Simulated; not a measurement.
# ClBa, a composed functional: a self-consistent calculation at fixed positions

Program: an electronic-structure code (development build), plane waves with its own PAW datasets. The system is an isolated atom, molecule or cluster in a periodic box.

## Input

Lengths are in Å, energies in eV and positions fractional. Keys for the starting density, mixing and convergence are left out.

```yaml
crystal:
  lattice:
    - [11.883873, 0.0, 0.0]
    - [0.0, 11.530826, 0.0]
    - [0.0, 0.0, 10.764959]
  atoms:
    - { symbol: Cl, position: [0.589036813, 0.583654424, 0.551768771], spin: 2.0 }
    - { symbol: Ba, position: [0.410963187, 0.416345576, 0.448231229], spin: 0.0 }
kpoints:
  mp_grid: { grid: [1, 1, 1], shift: [0.0, 0.0, 0.0] }
magnetization:
  spin_polarized: true
scf:
  occupations: { method: fermi_dirac }
hamiltonian:
  pseudopotentials: { kind: paw }
  xc: { exchange: { b88: 0.37, rpw86: 0.63 }, correlation: vwn5 }
basis:
  ecutwfc: 420
total_charge: 1
```

## Result

- Free energy: -7165.8656 eV per cell, -3582.9328 eV per atom (its zero depends on the PAW datasets)
- Energy extrapolated to zero smearing: -7165.8656 eV per cell
- Valence electrons: 16
- k-points at the start of the run: 1
- Spin: collinear, with every site's spin moment under 0.01 μB

Electrons near each atom are the smooth valence density's integral over a sphere (radii in Å: Cl 1.28, Ba 1.40). The spheres may overlap, only waves up to 11 Å⁻¹ are summed, and the values aren't ionic charges.

| Atom | Electrons |
|---|---|
| Cl 1 | 6.10 |
| Ba 2 | 7.22 |

Long-wave Fourier components of the smooth valence density, as its integral over the cell times exp(-iG·r), in electrons:

| h k l | d, Å | Re | Im |
|---|---|---|---|
| 1 0 0 | 11.884 | -12.9 | -0.44 |
| 0 1 0 | 11.531 | -13.1 | -0.42 |
| 0 0 1 | 10.765 | -14.2 | -0.27 |
| 1 1 0 | 8.275 | 6.85 | 0.60 |
| 1 -1 0 | 8.275 | 14.3 | 0.03 |
| 1 0 1 | 7.978 | 9.11 | 0.56 |
| 1 0 -1 | 7.978 | 13.9 | 0.19 |
| 0 1 1 | 7.869 | 9.44 | 0.55 |
| 0 1 -1 | 7.869 | 13.9 | 0.16 |
| 1 1 1 | 6.561 | -2.36 | -0.52 |
| 1 1 -1 | 6.561 | -9.82 | -0.49 |
| 1 -1 1 | 6.561 | -12.6 | -0.27 |
| 1 -1 -1 | 6.561 | -12.9 | 0.22 |
| 2 0 0 | 5.942 | 5.78 | 0.54 |

This state isn't known to be the ground state.
